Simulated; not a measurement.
# Ru4As8, r2SCAN: a self-consistent calculation at fixed positions

Program: an electronic-structure code (development build), plane waves with its own PAW datasets. The cell is strained, with displaced atoms. It was generated, and needn't be a real material.

## Input

Lengths are in Å, energies in eV and positions fractional. Keys for the starting density, mixing and convergence are left out.

```yaml
crystal:
  lattice:
    - [5.376163, -0.011343, -0.005881]
    - [-0.012921, 6.11571, -0.011521]
    - [-0.006433, -0.011062, 5.847208]
  atoms:
    - { symbol: Ru, position: [0.013008, 0.991223, 0.00922] }
    - { symbol: Ru, position: [0.009707, 0.003791, 0.487797] }
    - { symbol: Ru, position: [0.50497, 0.499392, 0.244807] }
    - { symbol: Ru, position: [0.506095, 0.497563, 0.743462] }
    - { symbol: As, position: [0.164739, 0.376989, 0.985298] }
    - { symbol: As, position: [0.178122, 0.374649, 0.498833] }
    - { symbol: As, position: [0.826634, 0.647886, 0.000393] }
    - { symbol: As, position: [0.816264, 0.618495, 0.498697] }
    - { symbol: As, position: [0.678372, 0.14457, 0.248055] }
    - { symbol: As, position: [0.675478, 0.121698, 0.755697] }
    - { symbol: As, position: [0.316804, 0.858792, 0.24789] }
    - { symbol: As, position: [0.338552, 0.872004, 0.747611] }
kpoints:
  mp_grid: { grid: [4, 3, 3], shift: [0.5, 0.5, 0.0] }
magnetization:
  spin_polarized: false
scf:
  occupations: { method: fermi_dirac }
  lower_state_search: "off"
hamiltonian:
  pseudopotentials: { kind: paw }
  xc: r2scan
basis:
  ecutwfc: 500
```

## Result

- Free energy: -62483.7730 eV per cell, -5206.9811 eV per atom (its zero depends on the PAW datasets)
- Energy extrapolated to zero smearing: -62483.7633 eV per cell
- Valence electrons: 184
- k-points at the start of the run: 18
- Spin: not polarised

Electrons near each atom are the smooth valence density's integral over a sphere (radii in Å: Ru 1.40, As 1.40). The spheres may overlap, only waves up to 11 Å⁻¹ are summed, and the values aren't ionic charges.

| Atom | Electrons |
|---|---|
| Ru 1 | 15.70 |
| Ru 2 | 15.56 |
| Ru 3 | 15.69 |
| Ru 4 | 15.65 |
| As 5 | 14.34 |
| As 6 | 14.44 |
| As 7 | 14.47 |
| As 8 | 14.49 |
| As 9 | 14.37 |
| As 10 | 14.36 |
| As 11 | 14.53 |
| As 12 | 14.40 |

Long-wave Fourier components of the smooth valence density, as its integral over the cell times exp(-iG·r), in electrons:

| h k l | d, Å | Re | Im |
|---|---|---|---|
| 0 1 0 | 6.116 | -1.25 | 1.33 |
| 0 0 1 | 5.847 | 0.43 | -0.94 |
| 1 0 0 | 5.376 | -0.16 | -0.08 |
| 0 1 -1 | 4.234 | 1.57 | 2.50 |
| 0 1 1 | 4.218 | 2.48 | 1.87 |
| 1 -1 0 | 4.046 | 17.9 | -1.53 |
| 1 1 0 | 4.029 | 19.8 | -1.74 |
| 1 0 -1 | 3.962 | 1.27 | 3.12 |
| 1 0 1 | 3.953 | 1.50 | -2.30 |
| 1 -1 1 | 3.329 | -3.25 | -1.21 |
| 1 -1 -1 | 3.326 | 2.25 | 0.87 |
| 1 1 -1 | 3.324 | -0.54 | 8.94 |
| 1 1 1 | 3.311 | -0.97 | -2.98 |
| 0 2 0 | 3.058 | 32.8 | 1.55 |

This state isn't known to be the ground state.
